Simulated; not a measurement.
# SnCd, a composed functional: a self-consistent calculation at fixed positions

Program: an electronic-structure code (development build), plane waves with its own PAW datasets. The cell is a crystal's, with a point defect. It was generated, and needn't be a real material.

## Input

Lengths are in Å, energies in eV and positions fractional. Keys for the starting density, mixing and convergence are left out.

```yaml
crystal:
  lattice:
    - [3.407894, 0.000479, -0.02674]
    - [0.000479, 3.432991, -0.027277]
    - [-0.02674, -0.027277, 3.459612]
  atoms:
    - { symbol: Sn, position: [0.659302, 0.516388, 0.404375] }
    - { symbol: Cd, position: [0.009005, 0.002229, 0.004741] }
kpoints:
  mp_grid: { grid: [5, 5, 5], shift: [0.0, 0.5, 0.5] }
magnetization:
  spin_polarized: false
scf:
  occupations: { method: fermi_dirac }
  lower_state_search: "off"
hamiltonian:
  pseudopotentials: { kind: paw }
  xc: { exchange: r2scan, correlation: pbesol }
basis:
  ecutwfc: 500
```

## Result

- Free energy: -14322.9037 eV per cell, -7161.4518 eV per atom (its zero depends on the PAW datasets)
- Energy extrapolated to zero smearing: -14322.8915 eV per cell
- Valence electrons: 34
- k-points at the start of the run: 63
- Spin: not polarised

Electrons near each atom are the smooth valence density's integral over a sphere (radii in Å: Sn 1.40, Cd 1.40). The spheres may overlap, only waves up to 11 Å⁻¹ are summed, and the values aren't ionic charges.

| Atom | Electrons |
|---|---|
| Sn 1 | 12.48 |
| Cd 2 | 19.07 |

Long-wave Fourier components of the smooth valence density, as its integral over the cell times exp(-iG·r), in electrons:

| h k l | d, Å | Re | Im |
|---|---|---|---|
| 0 0 1 | 3.459 | 7.13 | -5.61 |
| 0 1 0 | 3.433 | 5.58 | 0.73 |
| 1 0 0 | 3.408 | 9.65 | 6.79 |
| 0 1 -1 | 2.456 | 16.6 | -4.12 |
| 1 0 -1 | 2.447 | 11.2 | -6.91 |
| 1 1 0 | 2.418 | 14.3 | -6.64 |
| 1 -1 0 | 2.418 | 15.4 | -5.60 |
| 0 1 1 | 2.417 | 17.1 | 2.62 |
| 1 0 1 | 2.409 | 17.3 | -3.52 |
| 1 1 -1 | 2.003 | 9.91 | 4.80 |
| 1 -1 1 | 1.982 | 4.16 | 0.85 |
| 1 -1 -1 | 1.982 | 8.73 | 5.01 |
| 1 1 1 | 1.962 | 4.50 | 1.54 |
| 0 0 2 | 1.730 | 9.01 | 3.46 |

This state isn't known to be the ground state.
